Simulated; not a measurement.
# Pt2LuSi2, PBE: a self-consistent calculation at fixed positions

Program: an electronic-structure code (development build), plane waves with its own PAW datasets. The cell is a known structure type with other elements put in, at an estimated volume. It was generated, and needn't be a real material.

## Input

Lengths are in Å, energies in eV and positions fractional. Keys for the starting density, mixing and convergence are left out.

```yaml
crystal:
  lattice:
    - [4.123108, 0.0, 0.0]
    - [-2.061554, 3.570721, 0.0]
    - [0.0, 0.0, 6.556336]
  atoms:
    - { symbol: Pt, position: [0.3333, 0.6667, 0.6415] }
    - { symbol: Pt, position: [0.6667, 0.3333, 0.3585] }
    - { symbol: Lu, position: [0.0, 0.0, 0.0] }
    - { symbol: Si, position: [0.3333, 0.6667, 0.25137] }
    - { symbol: Si, position: [0.6667, 0.3333, 0.74863] }
kpoints:
  mp_grid: { grid: [5, 5, 3], shift: [0.0, 0.0, 0.0] }
magnetization:
  spin_polarized: false
scf:
  occupations: { method: gaussian, width: 0.0501 }
  lower_state_search: "off"
hamiltonian:
  pseudopotentials: { kind: paw }
  xc: pbe
basis:
  ecutwfc: 420
```

## Result

- Free energy: -41054.0894 eV per cell, -8210.8179 eV per atom (its zero depends on the PAW datasets)
- Energy extrapolated to zero smearing: -41054.0870 eV per cell
- Valence electrons: 69
- k-points at the start of the run: 24
- Spin: not polarised

Electrons near each atom are the smooth valence density's integral over a sphere (radii in Å: Pt 1.40, Lu 1.40, Si 1.40). The spheres may overlap, only waves up to 11 Å⁻¹ are summed, and the values aren't ionic charges.

| Atom | Electrons |
|---|---|
| Pt 1 | 17.03 |
| Pt 2 | 17.03 |
| Lu 3 | 22.85 |
| Si 4 | 3.60 |
| Si 5 | 3.60 |

Long-wave Fourier components of the smooth valence density, as its integral over the cell times exp(-iG·r), in electrons:

| h k l | d, Å | Re | Im |
|---|---|---|---|
| 0 0 1 | 6.556 | 2.36 | 0.00 |
| 0 1 0 | 3.571 | 4.71 | 0.00 |
| 1 0 0 | 3.571 | 4.71 | 0.00 |
| 1 -1 0 | 3.571 | 4.70 | 0.00 |
| 0 0 2 | 3.278 | 10.5 | 0.00 |
| 0 1 1 | 3.136 | 11.5 | 0.00 |
| 0 1 -1 | 3.136 | 37.7 | 0.00 |
| 1 0 1 | 3.136 | 37.7 | 0.00 |
| 1 0 -1 | 3.136 | 11.5 | 0.00 |
| 1 -1 1 | 3.136 | 11.5 | 0.00 |
| 1 -1 -1 | 3.136 | 37.7 | 0.00 |
| 0 1 2 | 2.415 | 31.4 | 0.00 |
| 0 1 -2 | 2.415 | 2.70 | 0.00 |
| 1 0 2 | 2.415 | 2.70 | 0.00 |

This state isn't known to be the ground state.
